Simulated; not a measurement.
# Ag, PBE: a self-consistent calculation at fixed positions

Program: an electronic-structure code (development build), plane waves with its own PAW datasets. The system is an isolated atom, molecule or cluster in a periodic box.

## Input

Lengths are in Å, energies in eV and positions fractional. Keys for the starting density, mixing and convergence are left out.

```yaml
crystal:
  lattice:
    - [10.615344, 0.0, 0.0]
    - [0.0, 10.174378, 0.0]
    - [0.0, 0.0, 10.409264]
  atoms:
    - { symbol: Ag, position: [0.5, 0.5, 0.5], spin: 1.0 }
kpoints:
  mp_grid: { grid: [1, 1, 1], shift: [0.0, 0.0, 0.0] }
magnetization:
  spin_polarized: true
scf:
  occupations: { method: gaussian, width: 0.0406 }
hamiltonian:
  pseudopotentials: { kind: paw }
  xc: pbe
basis:
  ecutwfc: 420
```

## Result

- Free energy: -7588.0285 eV per cell, -7588.0285 eV per atom (its zero depends on the PAW datasets)
- Energy extrapolated to zero smearing: -7588.0285 eV per cell
- Valence electrons: 19
- k-points at the start of the run: 1
- Spin: collinear
- Total spin moment of the cell: about 1.0 μB

Electrons near each atom are the smooth valence density's integral over a sphere (radii in Å: Ag 1.40). The spheres may overlap, only waves up to 11 Å⁻¹ are summed, and the values aren't ionic charges. The spin moments are the program's own, from other spheres that don't overlap.

| Atom | Electrons | Spin moment, μB |
|---|---|---|
| Ag 1 | 17.79 | 1.00 |

Long-wave Fourier components of the smooth valence density, as its integral over the cell times exp(-iG·r), in electrons:

| h k l | d, Å | Re | Im |
|---|---|---|---|
| 1 0 0 | 10.615 | -18.3 | 0.00 |
| 0 0 1 | 10.409 | -18.3 | 0.00 |
| 0 1 0 | 10.174 | -18.2 | 0.00 |
| 1 0 1 | 7.432 | 17.6 | 0.00 |
| 1 0 -1 | 7.432 | 17.6 | 0.00 |
| 1 1 0 | 7.345 | 17.6 | 0.00 |
| 1 -1 0 | 7.345 | 17.6 | 0.00 |
| 0 1 1 | 7.276 | 17.5 | 0.00 |
| 0 1 -1 | 7.276 | 17.5 | 0.00 |
| 1 1 1 | 6.002 | -17.0 | 0.00 |
| 1 1 -1 | 6.002 | -17.0 | 0.00 |
| 1 -1 1 | 6.002 | -17.0 | 0.00 |
| 1 -1 -1 | 6.002 | -17.0 | 0.00 |
| 2 0 0 | 5.308 | 16.5 | 0.00 |

This state isn't known to be the ground state.
